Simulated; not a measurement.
# Rh2La2In4, PBE: a self-consistent calculation at fixed positions

Program: an electronic-structure code (development build), plane waves with its own PAW datasets. The cell is strained, with displaced atoms. It was generated, and needn't be a real material.

## Input

Lengths are in Å, energies in eV and positions fractional. Keys for the starting density, mixing and convergence are left out.

```yaml
crystal:
  lattice:
    - [4.448842, -0.119236, 0.019879]
    - [2.360856, -5.298192, 0.062412]
    - [-0.035265, 0.081351, -8.16317]
  atoms:
    - { symbol: Rh, position: [0.699128, 0.49871, 0.743336] }
    - { symbol: Rh, position: [0.155365, 0.591971, 0.28094] }
    - { symbol: La, position: [0.994882, 0.921498, 0.748529] }
    - { symbol: La, position: [0.909896, 0.172013, 0.249881] }
    - { symbol: In, position: [0.278733, 0.35648, 0.950712] }
    - { symbol: In, position: [0.611949, 0.732328, 0.44793] }
    - { symbol: In, position: [0.69078, 0.658099, 0.084791] }
    - { symbol: In, position: [0.476218, 0.250933, 0.573484] }
kpoints:
  mp_grid: { grid: [5, 4, 3], shift: [0.0, 0.5, 0.5] }
magnetization:
  spin_polarized: false
scf:
  occupations: { method: fermi_dirac }
  lower_state_search: "off"
hamiltonian:
  pseudopotentials: { kind: paw }
  xc: pbe
basis:
  ecutwfc: 420
```

## Result

- Free energy: -47699.4785 eV per cell, -5962.4348 eV per atom (its zero depends on the PAW datasets)
- Energy extrapolated to zero smearing: -47699.4015 eV per cell
- Valence electrons: 108
- k-points at the start of the run: 30
- Spin: not polarised

Electrons near each atom are the smooth valence density's integral over a sphere (radii in Å: Rh 1.40, La 1.40, In 1.40). The spheres may overlap, only waves up to 11 Å⁻¹ are summed, and the values aren't ionic charges.

| Atom | Electrons |
|---|---|
| Rh 1 | 16.32 |
| Rh 2 | 16.36 |
| La 3 | 8.30 |
| La 4 | 8.27 |
| In 5 | 11.56 |
| In 6 | 11.64 |
| In 7 | 11.69 |
| In 8 | 11.72 |

Long-wave Fourier components of the smooth valence density, as its integral over the cell times exp(-iG·r), in electrons:

| h k l | d, Å | Re | Im |
|---|---|---|---|
| 0 0 1 | 8.162 | -4.20 | -0.64 |
| 0 1 0 | 5.232 | -30.1 | 5.24 |
| 0 1 -1 | 4.445 | -19.3 | -3.76 |
| 0 1 1 | 4.366 | 5.96 | -0.71 |
| 1 1 0 | 4.170 | -3.76 | 1.72 |
| 0 0 2 | 4.081 | -12.1 | -0.83 |
| 1 0 0 | 4.015 | -7.29 | 9.19 |
| 1 1 -1 | 3.737 | -11.2 | -8.88 |
| 1 1 1 | 3.691 | 2.30 | 3.37 |
| 1 0 1 | 3.603 | -1.39 | -14.4 |
| 1 0 -1 | 3.602 | 18.4 | 6.52 |
| 0 1 -2 | 3.249 | 11.4 | -1.91 |
| 0 1 2 | 3.188 | 3.25 | -6.46 |
| 1 1 -2 | 2.939 | -16.3 | 2.47 |

This state isn't known to be the ground state.
